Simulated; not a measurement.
# Ni4Se4Tl2, r2SCAN: a self-consistent calculation at fixed positions

Program: an electronic-structure code (development build), plane waves with its own PAW datasets. The cell is strained, with displaced atoms. It was generated, and needn't be a real material.

## Input

Lengths are in Å, energies in eV and positions fractional. Keys for the starting density, mixing and convergence are left out.

```yaml
crystal:
  lattice:
    - [-2.035079, 1.803808, 6.621135]
    - [3.861325, -0.080095, -0.037114]
    - [-0.160191, 7.610449, -0.160119]
  atoms:
    - { symbol: Ni, position: [0.492448, 0.295251, 0.645116] }
    - { symbol: Ni, position: [0.495079, 0.25384, 0.101343] }
    - { symbol: Ni, position: [0.493573, 0.740342, 0.87637] }
    - { symbol: Ni, position: [0.533789, 0.747984, 0.353718] }
    - { symbol: Se, position: [0.730858, 0.3741, 0.315185] }
    - { symbol: Se, position: [0.734428, 0.396314, 0.827942] }
    - { symbol: Se, position: [0.275014, 0.629812, 0.171076] }
    - { symbol: Se, position: [0.291135, 0.695616, 0.679255] }
    - { symbol: Tl, position: [0.016375, 0.026564, 0.995543] }
    - { symbol: Tl, position: [0.011603, 0.008102, 0.496093] }
kpoints:
  mp_grid: { grid: [3, 5, 3], shift: [0.0, 0.5, 0.0] }
magnetization:
  spin_polarized: false
scf:
  occupations: { method: fermi_dirac }
  lower_state_search: "off"
hamiltonian:
  pseudopotentials: { kind: paw }
  xc: r2scan
basis:
  ecutwfc: 500
```

## Result

- Free energy: -68213.0757 eV per cell, -6821.3076 eV per atom (its zero depends on the PAW datasets)
- Energy extrapolated to zero smearing: -68212.8901 eV per cell
- Valence electrons: 162
- k-points at the start of the run: 23
- Spin: not polarised

Electrons near each atom are the smooth valence density's integral over a sphere (radii in Å: Ni 1.38, Se 1.40, Tl 1.40). The spheres may overlap, only waves up to 11 Å⁻¹ are summed, and the values aren't ionic charges.

| Atom | Electrons |
|---|---|
| Ni 1 | 17.71 |
| Ni 2 | 17.75 |
| Ni 3 | 17.85 |
| Ni 4 | 17.64 |
| Se 5 | 15.15 |
| Se 6 | 15.16 |
| Se 7 | 15.16 |
| Se 8 | 15.22 |
| Tl 9 | 11.21 |
| Tl 10 | 11.18 |

Long-wave Fourier components of the smooth valence density, as the integral over the cell of the density times exp(-iG·r), in electrons:

| h k l | d, Å | Re | Im |
|---|---|---|---|
| 0 0 1 | 7.391 | 6.86 | 1.61 |
| 1 0 0 | 6.637 | -54.0 | 0.10 |
| 1 0 1 | 5.648 | -0.56 | -5.47 |
| 1 0 -1 | 4.442 | -8.30 | 0.32 |
| 1 -1 0 | 3.725 | -5.63 | -2.60 |
| 0 0 2 | 3.695 | -15.9 | 0.83 |
| 0 1 0 | 3.684 | -19.9 | 3.06 |
| 1 0 2 | 3.613 | -17.4 | -0.72 |
| 1 -1 1 | 3.470 | 2.61 | -0.53 |
| 0 1 1 | 3.340 | -1.69 | -3.74 |
| 2 0 1 | 3.337 | -5.44 | 6.45 |
| 2 0 0 | 3.319 | 27.0 | -0.86 |
| 0 1 -1 | 3.256 | -1.55 | -2.55 |
| 1 -1 -1 | 3.200 | -8.81 | -0.05 |

This state isn't known to be the ground state. Spin polarisation was switched off, and a magnetic state may lie much lower.
